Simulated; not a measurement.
# TiInAu2, RPBE with spin-orbit coupling: a self-consistent calculation at fixed positions

Program: an electronic-structure code (development build), plane waves with its own PAW datasets. The cell is strained, with displaced atoms. It was generated, and needn't be a real material.

## Input

Lengths are in Å, energies in eV and positions fractional. Keys for the starting density, mixing and convergence are left out.

```yaml
crystal:
  lattice:
    - [0.068727, 3.09746, 3.408665]
    - [3.151641, -0.007229, 3.484621]
    - [3.196685, 3.218461, -0.052274]
  atoms:
    - { symbol: Ti, position: [0.540866, 0.563106, 0.465495], spin: 1, spin_axis: [0.70466, 0.70946, -0.01152] }
    - { symbol: In, position: [0.867252, 0.988923, 0.046529] }
    - { symbol: Au, position: [0.211118, 0.341359, 0.262013] }
    - { symbol: Au, position: [0.691977, 0.763801, 0.773265] }
kpoints:
  mp_grid: { grid: [5, 5, 5], shift: [0.5, 0.0, 0.0] }
magnetization:
  noncollinear: true
  spin_orbit: true
scf:
  occupations: { method: cold, width: 0.2248 }
hamiltonian:
  pseudopotentials: { kind: paw_fr }
  xc: rpbe
basis:
  ecutwfc: 420
```

## Result

- Free energy: -34512.7014 eV per cell, -8628.1753 eV per atom (its zero depends on the PAW datasets)
- Energy extrapolated to zero smearing: -34512.6997 eV per cell
- Valence electrons: 63
- k-points at the start of the run: 125
- Spin: spinor wavefunctions, with every site's spin moment under 0.01 μB

Electrons near each atom are the smooth valence density's integral over a sphere (radii in Å: Ti 1.40, In 1.40, Au 1.40). The spheres may overlap, only waves up to 11 Å⁻¹ are summed, and the values aren't ionic charges.

| Atom | Electrons |
|---|---|
| Ti 1 | 11.09 |
| In 2 | 11.98 |
| Au 3 | 18.23 |
| Au 4 | 18.11 |

Long-wave Fourier components of the smooth valence density, as its integral over the cell times exp(-iG·r), in electrons:

| h k l | d, Å | Re | Im |
|---|---|---|---|
| 0 0 1 | 3.836 | 1.27 | -4.60 |
| 1 1 1 | 3.759 | 6.87 | 7.77 |
| 0 1 0 | 3.756 | -5.21 | 6.08 |
| 1 0 0 | 3.647 | -3.72 | 8.18 |
| 1 1 0 | 3.471 | -13.4 | 2.32 |
| 1 0 1 | 3.158 | -9.67 | -0.97 |
| 0 1 1 | 3.138 | -6.46 | 7.12 |
| 0 1 -1 | 2.382 | 27.4 | -5.12 |
| 1 2 1 | 2.337 | 22.1 | -7.58 |
| 1 0 -1 | 2.318 | 23.5 | 9.60 |
| 2 1 1 | 2.292 | 21.1 | 4.73 |
| 1 1 2 | 2.268 | 26.8 | -3.52 |
| 1 -1 0 | 2.187 | 22.0 | 13.9 |
| 1 1 -1 | 2.080 | -6.45 | 8.17 |

This state isn't known to be the ground state.
